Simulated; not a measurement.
# Cs2Cr2Br6, r2SCAN50: a self-consistent calculation at fixed positions

Program: an electronic-structure code (development build), plane waves with its own PAW datasets. The cell is a known structure type with other elements put in, at an estimated volume. It was generated, and needn't be a real material.

## Input

Lengths are in Å, energies in eV and positions fractional. Keys for the starting density, mixing and convergence are left out.

```yaml
crystal:
  lattice:
    - [3.740998, 6.479599, 0.0]
    - [-3.740998, 6.479599, 0.0]
    - [0.0, 0.0, 6.417854]
  atoms:
    - { symbol: Cs, position: [0.3333, 0.3334, 0.75] }
    - { symbol: Cs, position: [0.6666, 0.6667, 0.25] }
    - { symbol: Cr, position: [0.0, 0.0, 0.0014] }
    - { symbol: Cr, position: [0.0, 0.0, 0.5014] }
    - { symbol: Br, position: [0.1572, 0.6856, 0.2772] }
    - { symbol: Br, position: [0.3144, 0.8428, 0.7772] }
    - { symbol: Br, position: [0.1572, 0.1572, 0.2772] }
    - { symbol: Br, position: [0.8428, 0.3144, 0.7772] }
    - { symbol: Br, position: [0.6856, 0.1572, 0.2772] }
    - { symbol: Br, position: [0.8428, 0.8428, 0.7772] }
kpoints:
  mp_grid: { grid: [2, 2, 2], shift: [0, 0, 0] }
magnetization:
  spin_polarized: false
scf:
  occupations: { method: fermi_dirac }
hamiltonian:
  pseudopotentials: { kind: paw }
  xc: r2scan50
basis:
  ecutwfc: 500
```

## Result

The hybrid ran on the mesh above. Its free energy and density were then corrected to a 3×3×3 mesh, by adding the change that an r2SCAN run showed between the two meshes.

- Free energy: -34894.3201 eV per cell, -3489.4320 eV per atom (its zero depends on the PAW datasets)
- Valence electrons: 88
- k-points at the start of the run: 6
- Spin: not polarised

Electrons near each atom are the smooth valence density's integral over a sphere (radii in Å: Cs 1.40, Cr 1.40, Br 1.40). The spheres may overlap, only waves up to 11 Å⁻¹ are summed, and the values aren't ionic charges.

| Atom | Electrons |
|---|---|
| Cs 1 | 6.67 |
| Cs 2 | 6.67 |
| Cr 3 | 13.05 |
| Cr 4 | 13.05 |
| Br 5 | 6.20 |
| Br 6 | 6.20 |
| Br 7 | 6.20 |
| Br 8 | 6.20 |
| Br 9 | 6.20 |
| Br 10 | 6.20 |

Long-wave Fourier components of the smooth valence density, as the integral over the cell of the density times exp(-iG·r), in electrons:

| h k l | d, Å | Re | Im |
|---|---|---|---|
| 1 1 0 | 6.480 | 26.5 | 0.00 |
| 0 1 0 | 6.480 | 26.5 | 0.00 |
| 1 0 0 | 6.480 | 26.5 | 0.00 |
| 1 1 1 | 4.560 | -2.08 | -1.26 |
| 1 1 -1 | 4.560 | 2.08 | -1.26 |
| 0 1 1 | 4.560 | 2.08 | 1.25 |
| 0 1 -1 | 4.560 | -2.08 | 1.26 |
| 1 0 1 | 4.560 | 2.08 | 1.26 |
| 1 0 -1 | 4.560 | -2.08 | 1.25 |
| 1 2 0 | 3.741 | 21.6 | 0.00 |
| 2 1 0 | 3.741 | 21.6 | 0.00 |
| 1 -1 0 | 3.741 | 21.6 | 0.01 |
| 2 2 0 | 3.240 | 6.28 | 0.00 |
| 0 2 0 | 3.240 | 6.30 | 0.00 |

This state isn't known to be the ground state. Spin polarisation was switched off, and a magnetic state may lie much lower.
